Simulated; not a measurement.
# Ba2Re2O8, r2SCAN: a self-consistent calculation at fixed positions

Program: an electronic-structure code (development build), plane waves with its own PAW datasets. The cell is a known structure type with other elements put in, at an estimated volume. It was generated, and needn't be a real material.

## Input

Lengths are in Å, energies in eV and positions fractional. Keys for the starting density, mixing and convergence are left out.

```yaml
crystal:
  lattice:
    - [0.0, 5.61053767, 0.0]
    - [5.61053767, 0.0, 0.0]
    - [2.80526884, 2.80526884, -6.44414886]
  atoms:
    - { symbol: Ba, position: [0.875, 0.625, 0.75] }
    - { symbol: Ba, position: [0.125, 0.375, 0.25] }
    - { symbol: Re, position: [0.375, 0.125, 0.75] }
    - { symbol: Re, position: [0.625, 0.875, 0.25] }
    - { symbol: O, position: [0.18532, 0.27827, 0.90008] }
    - { symbol: O, position: [0.77827, 0.9146, 0.40008] }
    - { symbol: O, position: [0.4146, 0.82165, 0.90008] }
    - { symbol: O, position: [0.32165, 0.68532, 0.40008] }
    - { symbol: O, position: [0.81468, 0.72173, 0.09992] }
    - { symbol: O, position: [0.22173, 0.0854, 0.59992] }
    - { symbol: O, position: [0.5854, 0.17835, 0.09992] }
    - { symbol: O, position: [0.67835, 0.31468, 0.59992] }
kpoints:
  mp_grid: { grid: [4, 4, 3], shift: [0.0, 0.0, 0.0] }
magnetization:
  spin_polarized: false
scf:
  occupations: { method: fermi_dirac }
  lower_state_search: "off"
hamiltonian:
  pseudopotentials: { kind: paw }
  xc: r2scan
total_charge: -2
basis:
  ecutwfc: 500
```

## Result

- Free energy: -38223.9086 eV per cell, -3185.3257 eV per atom (its zero depends on the PAW datasets)
- Energy extrapolated to zero smearing: -38223.7248 eV per cell
- Valence electrons: 100
- k-points at the start of the run: 26
- Spin: not polarised

Electrons near each atom are the smooth valence density's integral over a sphere (radii in Å: Ba 1.40, Re 1.40, O 0.95). The spheres may overlap, only waves up to 11 Å⁻¹ are summed, and the values aren't ionic charges.

| Atom | Electrons |
|---|---|
| Ba 1 | 7.43 |
| Ba 2 | 7.43 |
| Re 3 | 16.05 |
| Re 4 | 16.05 |
| O 5 | 5.88 |
| O 6 | 5.88 |
| O 7 | 5.88 |
| O 8 | 5.88 |
| O 9 | 5.88 |
| O 10 | 5.88 |
| O 11 | 5.88 |
| O 12 | 5.88 |

Long-wave Fourier components of the smooth valence density, as its integral over the cell times exp(-iG·r), in electrons:

| h k l | d, Å | Re | Im |
|---|---|---|---|
| 0 1 1 | 5.144 | 15.3 | 0.00 |
| 1 0 1 | 5.144 | 15.3 | 0.00 |
| 0 1 0 | 5.144 | 15.3 | 0.00 |
| 1 0 0 | 5.144 | -15.3 | 0.00 |
| 0 1 2 | 3.411 | -17.2 | 0.00 |
| 0 1 -1 | 3.411 | -17.2 | 0.00 |
| 1 0 2 | 3.411 | 17.2 | 0.00 |
| 1 0 -1 | 3.411 | -17.2 | 0.00 |
| 1 -1 1 | 3.378 | 28.7 | 0.00 |
| 1 -1 -1 | 3.378 | -28.7 | 0.00 |
| 1 1 0 | 3.378 | -28.7 | 0.00 |
| 1 1 2 | 3.378 | 28.7 | 0.00 |
| 0 0 2 | 3.222 | -13.3 | 0.00 |
| 0 2 1 | 2.805 | 6.77 | 0.00 |

This state isn't known to be the ground state.
